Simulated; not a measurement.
# Tl6FeO, a composed functional: a self-consistent calculation at fixed positions

Program: an electronic-structure code (development build), plane waves with its own PAW datasets. The system is an isolated atom, molecule or cluster in a periodic box.

## Input

Lengths are in Å, energies in eV and positions fractional. Keys for the starting density, mixing and convergence are left out.

```yaml
crystal:
  lattice:
    - [13.601877, 0.0, 0.0]
    - [0.0, 14.139021, 0.0]
    - [0.0, 0.0, 16.415327]
  atoms:
    - { symbol: Tl, position: [0.556209475, 0.493128468, 0.561711441] }
    - { symbol: Tl, position: [0.543066001, 0.311625456, 0.432462334] }
    - { symbol: Tl, position: [0.668214957, 0.417552881, 0.731587491] }
    - { symbol: Tl, position: [0.323931684, 0.544572134, 0.611784409] }
    - { symbol: Tl, position: [0.676068316, 0.688374544, 0.479890413] }
    - { symbol: Tl, position: [0.43263331, 0.386124213, 0.268412509] }
    - { symbol: Fe, position: [0.44157724, 0.564445403, 0.397074342] }
    - { symbol: O, position: [0.552694357, 0.537016175, 0.371068044] }
kpoints:
  mp_grid: { grid: [1, 1, 1], shift: [0.0, 0.0, 0.0] }
magnetization:
  spin_polarized: false
scf:
  occupations: { method: fermi_dirac, width: 0.0772 }
  lower_state_search: "off"
hamiltonian:
  pseudopotentials: { kind: paw }
  xc: { exchange: { pbe: 0.57, rpbe: 0.43 }, correlation: pbe }
basis:
  ecutwfc: 420
```

## Result

- Free energy: -73745.1796 eV per cell, -9218.1475 eV per atom (its zero depends on the PAW datasets)
- Energy extrapolated to zero smearing: -73745.0207 eV per cell
- Valence electrons: 100
- k-points at the start of the run: 1
- Spin: not polarised

Electrons near each atom are the smooth valence density's integral over a sphere (radii in Å: Tl 1.40, Fe 1.40, O 0.95). The spheres may overlap, only waves up to 11 Å⁻¹ are summed, and the values aren't ionic charges.

| Atom | Electrons |
|---|---|
| Tl 1 | 11.20 |
| Tl 2 | 11.15 |
| Tl 3 | 11.12 |
| Tl 4 | 11.13 |
| Tl 5 | 11.11 |
| Tl 6 | 11.14 |
| Fe 7 | 16.07 |
| O 8 | 5.59 |

Long-wave Fourier components of the smooth valence density, as its integral over the cell times exp(-iG·r), in electrons:

| h k l | d, Å | Re | Im |
|---|---|---|---|
| 0 0 1 | 16.415 | -65.2 | -7.79 |
| 0 1 0 | 14.139 | -74.8 | -3.92 |
| 1 0 0 | 13.602 | -73.0 | 9.70 |
| 0 1 1 | 10.713 | 44.5 | -5.40 |
| 0 1 -1 | 10.713 | 49.4 | -8.79 |
| 1 0 1 | 10.473 | 39.1 | 8.59 |
| 1 0 -1 | 10.473 | 57.7 | -22.5 |
| 1 1 0 | 9.802 | 55.2 | 6.63 |
| 1 -1 0 | 9.802 | 55.4 | -9.26 |
| 1 1 1 | 8.416 | -20.5 | -1.06 |
| 1 1 -1 | 8.416 | -45.4 | -0.60 |
| 1 -1 1 | 8.416 | -34.9 | -19.6 |
| 1 -1 -1 | 8.416 | -42.6 | 17.4 |
| 0 0 2 | 8.208 | 10.5 | 12.2 |

This state isn't known to be the ground state.
